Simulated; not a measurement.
# K2PtCl6, r2SCAN: a self-consistent calculation at fixed positions

Program: an electronic-structure code (development build), plane waves with its own PAW datasets. The cell matches entry 2105527 of the Crystallography Open Database, at 0.980 times its volume per atom.

## Input

Lengths are in Å, energies in eV and positions fractional. Keys for the starting density, mixing and convergence are left out.

```yaml
crystal:
  lattice:
    - [0.0, 4.81099399, 4.81099399]
    - [4.81099399, 0.0, 4.81099399]
    - [4.81099399, 4.81099399, 0.0]
  atoms:
    - { symbol: K, position: [0.25, 0.25, 0.25] }
    - { symbol: K, position: [0.75, 0.75, 0.75] }
    - { symbol: Pt, position: [0.0, 0.0, 0.0] }
    - { symbol: Cl, position: [0.76098, 0.23902, 0.23902] }
    - { symbol: Cl, position: [0.23902, 0.76098, 0.23902] }
    - { symbol: Cl, position: [0.23902, 0.76098, 0.76098] }
    - { symbol: Cl, position: [0.76098, 0.23902, 0.76098] }
    - { symbol: Cl, position: [0.23902, 0.23902, 0.76098] }
    - { symbol: Cl, position: [0.76098, 0.76098, 0.23902] }
kpoints:
  mp_grid: { grid: [3, 3, 3], shift: [0.0, 0.0, 0.0] }
magnetization:
  spin_polarized: false
scf:
  occupations: { method: fermi_dirac, width: 0.0613 }
  lower_state_search: "off"
hamiltonian:
  pseudopotentials: { kind: paw }
  xc: r2scan
basis:
  ecutwfc: 500
```

## Result

- Free energy: -22135.9224 eV per cell, -2459.5469 eV per atom (its zero depends on the PAW datasets)
- Energy extrapolated to zero smearing: -22135.9224 eV per cell
- Valence electrons: 78
- k-points at the start of the run: 4
- Spin: not polarised

Electrons near each atom are the smooth valence density's integral over a sphere (radii in Å: K 1.40, Pt 1.40, Cl 1.28). The spheres may overlap, only waves up to 11 Å⁻¹ are summed, and the values aren't ionic charges.

| Atom | Electrons |
|---|---|
| K 1 | 7.80 |
| K 2 | 7.80 |
| Pt 3 | 17.29 |
| Cl 4 | 6.27 |
| Cl 5 | 6.27 |
| Cl 6 | 6.27 |
| Cl 7 | 6.27 |
| Cl 8 | 6.27 |
| Cl 9 | 6.27 |

Long-wave Fourier components of the smooth valence density, as its integral over the cell times exp(-iG·r), in electrons:

| h k l | d, Å | Re | Im |
|---|---|---|---|
| 0 0 1 | 5.555 | 17.5 | 0.00 |
| 0 1 0 | 5.555 | 17.5 | 0.00 |
| 1 0 0 | 5.555 | 17.5 | 0.00 |
| 1 1 1 | 5.555 | 17.5 | 0.00 |
| 0 1 1 | 4.811 | 11.5 | 0.00 |
| 1 0 1 | 4.811 | 11.5 | 0.00 |
| 1 1 0 | 4.811 | 11.5 | 0.00 |
| 1 2 1 | 3.402 | 14.8 | 0.00 |
| 2 1 1 | 3.402 | 14.8 | 0.00 |
| 0 1 -1 | 3.402 | 14.8 | 0.00 |
| 1 0 -1 | 3.402 | 14.8 | 0.00 |
| 1 1 2 | 3.402 | 14.8 | 0.00 |
| 1 -1 0 | 3.402 | 14.8 | 0.00 |
| 0 1 2 | 2.901 | 9.95 | 0.00 |

This state isn't known to be the ground state.
